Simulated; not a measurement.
# Rh3PrB2, LDA: a self-consistent calculation at fixed positions

Program: an electronic-structure code (development build), plane waves with its own PAW datasets. The cell is strained, with displaced atoms. It was generated, and needn't be a real material.

## Input

Lengths are in Å, energies in eV and positions fractional. Keys for the starting density, mixing and convergence are left out.

```yaml
crystal:
  lattice:
    - [2.759745, 4.621642, 0.028936]
    - [-2.818604, 4.655625, 0.04295]
    - [-0.007968, 0.023598, 3.12364]
  atoms:
    - { symbol: Rh, position: [0.505244, 0.495343, 0.536719] }
    - { symbol: Rh, position: [0.507528, 0.985688, 0.498876] }
    - { symbol: Rh, position: [0.00973, 0.494698, 0.500236] }
    - { symbol: Pr, position: [0.990404, 0.02286, 0.006334] }
    - { symbol: B, position: [0.325861, 0.350084, 0.976273] }
    - { symbol: B, position: [0.668785, 0.659006, 0.947189] }
kpoints:
  mp_grid: { grid: [4, 4, 6], shift: [0.0, 0.5, 0.5] }
magnetization:
  spin_polarized: false
scf:
  occupations: { method: fermi_dirac }
  lower_state_search: "off"
hamiltonian:
  pseudopotentials: { kind: paw }
  xc: lda
basis:
  ecutwfc: 420
```

## Result

- Free energy: -25890.9298 eV per cell, -4315.1550 eV per atom (its zero depends on the PAW datasets)
- Energy extrapolated to zero smearing: -25890.7100 eV per cell
- Valence electrons: 70
- k-points at the start of the run: 48
- Spin: not polarised

Electrons near each atom are the smooth valence density's integral over a sphere (radii in Å: Rh 1.40, Pr 1.40, B 1.15). The spheres may overlap, only waves up to 11 Å⁻¹ are summed, and the values aren't ionic charges.

| Atom | Electrons |
|---|---|
| Rh 1 | 16.77 |
| Rh 2 | 16.54 |
| Rh 3 | 16.66 |
| Pr 4 | 10.54 |
| B 5 | 3.02 |
| B 6 | 3.09 |

Long-wave Fourier components of the smooth valence density, as the integral over the cell of the density times exp(-iG·r), in electrons:

| h k l | d, Å | Re | Im |
|---|---|---|---|
| 0 1 0 | 4.807 | -7.59 | -0.85 |
| 1 0 0 | 4.754 | -7.07 | 0.78 |
| 1 1 0 | 4.638 | -6.98 | -0.98 |
| 0 0 1 | 3.123 | -24.1 | 3.02 |
| 1 -1 0 | 2.789 | -2.80 | 2.86 |
| 1 2 0 | 2.719 | -2.94 | -2.68 |
| 2 1 0 | 2.690 | -2.88 | 1.09 |
| 0 1 1 | 2.634 | 12.4 | -3.69 |
| 1 0 1 | 2.615 | 12.4 | -2.51 |
| 1 1 1 | 2.609 | 13.3 | 1.65 |
| 1 0 -1 | 2.606 | 12.8 | 2.57 |
| 0 1 -1 | 2.605 | 12.5 | 1.84 |
| 1 1 -1 | 2.572 | 12.7 | -1.90 |
| 0 2 0 | 2.403 | 28.4 | 1.61 |

This state isn't known to be the ground state. Spin polarisation was switched off, and a magnetic state may lie much lower.
